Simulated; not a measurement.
# BaTiO3, a composed functional: a self-consistent calculation at fixed positions

Program: an electronic-structure code (development build), plane waves with its own PAW datasets. The cell matches entry 9014627 of the Crystallography Open Database, at 1.046 times its volume per atom.

## Input

Lengths are in Å, energies in eV and positions fractional. Keys for the starting density, mixing and convergence are left out.

```yaml
crystal:
  lattice:
    - [-4.04054091, 0.0, 0.0]
    - [0.0, -2.8781977, 2.88804376]
    - [0.0, 2.8781977, 2.88804376]
  atoms:
    - { symbol: Ba, position: [0.0, 0.0, 0.0] }
    - { symbol: Ti, position: [0.5, 0.5143, 0.5143] }
    - { symbol: O, position: [0.0, 0.489, 0.489] }
    - { symbol: O, position: [0.5, 0.99223, 0.50443] }
    - { symbol: O, position: [0.5, 0.50443, 0.99223] }
kpoints:
  mp_grid: { grid: [5, 5, 5], shift: [0.5, 0.5, 0.5] }
magnetization:
  spin_polarized: false
scf:
  occupations: { method: fermi_dirac }
  lower_state_search: "off"
hamiltonian:
  pseudopotentials: { kind: paw }
  xc:
    exchange: { pbe: { weight: 1.0, kappa: 0.753, mu: 0.1196 } }
    correlation: pbe
basis:
  ecutwfc: 420
```

## Result

- Free energy: -10001.6832 eV per cell, -2000.3366 eV per atom (its zero depends on the PAW datasets)
- Energy extrapolated to zero smearing: -10001.6832 eV per cell
- Valence electrons: 40
- k-points at the start of the run: 27
- Spin: not polarised

Electrons near each atom are the smooth valence density's integral over a sphere (radii in Å: Ba 1.40, Ti 1.40, O 0.95). The spheres may overlap, only waves up to 11 Å⁻¹ are summed, and the values aren't ionic charges.

| Atom | Electrons |
|---|---|
| Ba 1 | 7.41 |
| Ti 2 | 11.54 |
| O 3 | 5.64 |
| O 4 | 5.64 |
| O 5 | 5.64 |

Long-wave Fourier components of the smooth valence density, as its integral over the cell times exp(-iG·r), in electrons:

| h k l | d, Å | Re | Im |
|---|---|---|---|
| 0 0 1 | 4.077 | -8.48 | 0.84 |
| 0 1 0 | 4.077 | -8.48 | 0.84 |
| 1 0 0 | 4.040 | -8.51 | 0.00 |
| 0 1 1 | 2.888 | 5.57 | -0.85 |
| 0 1 -1 | 2.878 | 5.71 | 0.00 |
| 1 0 1 | 2.870 | 5.65 | -1.28 |
| 1 0 -1 | 2.870 | 5.65 | 1.28 |
| 1 1 0 | 2.870 | 5.65 | -1.28 |
| 1 -1 0 | 2.870 | 5.65 | 1.28 |
| 1 1 1 | 2.350 | 7.19 | 1.72 |
| 1 -1 -1 | 2.350 | 7.19 | -1.72 |
| 1 1 -1 | 2.344 | 7.08 | 0.00 |
| 1 -1 1 | 2.344 | 7.08 | 0.00 |
| 0 0 2 | 2.039 | 15.0 | -0.30 |

This state isn't known to be the ground state.
